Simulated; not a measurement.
# Pb2Se2Sr2F4, r2SCAN: a self-consistent calculation at fixed positions

Program: an electronic-structure code (development build), plane waves with its own PAW datasets. The cell is a stack of two films. It was generated, and needn't be a real material.

## Input

Lengths are in Å, energies in eV and positions fractional. Keys for the starting density, mixing and convergence are left out.

```yaml
crystal:
  lattice:
    - [4.249484, -0.056382, -0.075101]
    - [2.17357, -3.67931, -0.032665]
    - [-0.258688, -0.019432, 14.079553]
  atoms:
    - { symbol: Pb, position: [0.440439, 0.442519, 0.191148] }
    - { symbol: Pb, position: [0.767299, 0.748882, 0.459285] }
    - { symbol: Se, position: [0.746778, 0.737848, 0.068051] }
    - { symbol: Se, position: [0.082993, 0.04245, 0.32792] }
    - { symbol: Sr, position: [0.370972, 0.976949, 0.657525] }
    - { symbol: Sr, position: [0.704639, 0.382263, 0.863238] }
    - { symbol: F, position: [0.723887, 0.375695, 0.720001] }
    - { symbol: F, position: [0.088343, 0.712967, 0.934194] }
    - { symbol: F, position: [0.070637, 0.746022, 0.630488] }
    - { symbol: F, position: [0.459046, 0.048126, 0.813503] }
kpoints:
  mp_grid: { grid: [5, 5, 2], shift: [0.0, 0.0, 0.0] }
magnetization:
  spin_polarized: false
scf:
  occupations: { method: fermi_dirac }
  lower_state_search: "off"
hamiltonian:
  pseudopotentials: { kind: paw }
  xc: r2scan
basis:
  ecutwfc: 500
```

## Result

- Free energy: -45158.4217 eV per cell, -4515.8422 eV per atom (its zero depends on the PAW datasets)
- Energy extrapolated to zero smearing: -45158.3782 eV per cell
- Valence electrons: 108
- k-points at the start of the run: 26
- Spin: not polarised

Electrons near each atom are the smooth valence density's integral over a sphere (radii in Å: Pb 1.40, Se 1.40, Sr 1.40, F 0.96). The spheres may overlap, only waves up to 11 Å⁻¹ are summed, and the values aren't ionic charges.

| Atom | Electrons |
|---|---|
| Pb 1 | 11.89 |
| Pb 2 | 11.89 |
| Se 3 | 14.86 |
| Se 4 | 14.93 |
| Sr 5 | 8.33 |
| Sr 6 | 8.25 |
| F 7 | 6.83 |
| F 8 | 6.71 |
| F 9 | 6.80 |
| F 10 | 6.78 |

Long-wave Fourier components of the smooth valence density, as its integral over the cell times exp(-iG·r), in electrons:

| h k l | d, Å | Re | Im |
|---|---|---|---|
| 0 0 1 | 14.073 | 2.83 | -0.10 |
| 0 0 2 | 7.036 | -8.33 | 0.08 |
| 0 0 3 | 4.691 | 5.93 | -7.00 |
| 1 1 0 | 3.714 | -1.05 | -2.68 |
| 0 1 0 | 3.650 | 3.84 | 17.5 |
| 1 0 0 | 3.629 | 1.15 | 11.6 |
| 1 1 -1 | 3.618 | -3.01 | 10.8 |
| 1 1 1 | 3.565 | -1.79 | 3.39 |
| 1 0 -1 | 3.542 | -5.91 | 13.6 |
| 0 1 1 | 3.536 | -10.3 | 1.01 |
| 0 1 -1 | 3.530 | -15.7 | 1.65 |
| 0 0 4 | 3.518 | -12.3 | 0.42 |
| 1 0 1 | 3.486 | -11.9 | 0.57 |
| 1 1 -2 | 3.326 | -30.3 | 1.11 |

This state isn't known to be the ground state.
